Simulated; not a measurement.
# O4Ga2Li2, r2SCANh: a self-consistent calculation at fixed positions

Program: an electronic-structure code (development build), plane waves with its own PAW datasets. The cell is strained, with displaced atoms. It was generated, and needn't be a real material.

## Input

Lengths are in Å, energies in eV and positions fractional. Keys for the starting density, mixing and convergence are left out.

```yaml
crystal:
  lattice:
    - [4.525528, 2.597131, -0.006516]
    - [-1.505253, 2.59149, -0.004441]
    - [1.506791, 0.856224, 4.96502]
  atoms:
    - { symbol: O, position: [0.28782, 0.525307, 0.730317] }
    - { symbol: O, position: [0.77876, 0.034444, 0.725607] }
    - { symbol: O, position: [0.24143, 0.007236, 0.218663] }
    - { symbol: O, position: [0.75442, 0.489158, 0.256702] }
    - { symbol: Ga, position: [0.998134, 0.452171, 0.521802] }
    - { symbol: Ga, position: [0.520818, 0.946773, 0.511678] }
    - { symbol: Li, position: [0.012405, 0.001127, 0.998603] }
    - { symbol: Li, position: [0.490947, 0.526118, 0.021749] }
kpoints:
  mp_grid: { grid: [2, 4, 2], shift: [0, 0, 0] }
magnetization:
  spin_polarized: false
scf:
  occupations: { method: methfessel_paxton, width: 0.0723 }
hamiltonian:
  pseudopotentials: { kind: paw }
  xc: r2scanh
basis:
  ecutwfc: 500
```

## Result

The hybrid ran on the mesh above. Its free energy and density were then corrected to a 4×6×4 mesh, by adding the change that an r2SCAN run showed between the two meshes.

- Free energy: -10268.6531 eV per cell, -1283.5816 eV per atom (its zero depends on the PAW datasets)
- Valence electrons: 56
- k-points at the start of the run: 12
- Spin: not polarised

Electrons near each atom are the smooth valence density's integral over a sphere (radii in Å: O 0.95, Ga 1.40, Li 1.40). The spheres may overlap, only waves up to 11 Å⁻¹ are summed, and the values aren't ionic charges.

| Atom | Electrons |
|---|---|
| O 1 | 5.73 |
| O 2 | 5.79 |
| O 3 | 5.65 |
| O 4 | 5.69 |
| Ga 5 | 12.48 |
| Ga 6 | 12.45 |
| Li 7 | 3.32 |
| Li 8 | 3.27 |

Long-wave Fourier components of the smooth valence density, as the integral over the cell of the density times exp(-iG·r), in electrons:

| h k l | d, Å | Re | Im |
|---|---|---|---|
| 0 0 1 | 4.967 | -17.6 | 1.82 |
| 1 0 0 | 4.928 | 0.23 | 1.23 |
| 1 0 1 | 4.269 | -0.04 | -2.97 |
| 1 0 -1 | 3.035 | 0.14 | -3.01 |
| 0 1 0 | 2.997 | -0.09 | -0.20 |
| 1 0 2 | 2.585 | -1.69 | 0.06 |
| 0 1 -1 | 2.569 | 0.99 | 0.25 |
| 2 0 1 | 2.569 | -15.6 | 3.45 |
| 1 -1 0 | 2.565 | -11.7 | 6.35 |
| 0 1 1 | 2.563 | 0.88 | -0.22 |
| 1 1 0 | 2.556 | -9.10 | -5.10 |
| 0 0 2 | 2.484 | 4.11 | -7.16 |
| 2 0 0 | 2.464 | 4.33 | 1.00 |
| 1 -1 1 | 2.460 | 2.32 | -8.97 |

This state isn't known to be the ground state.
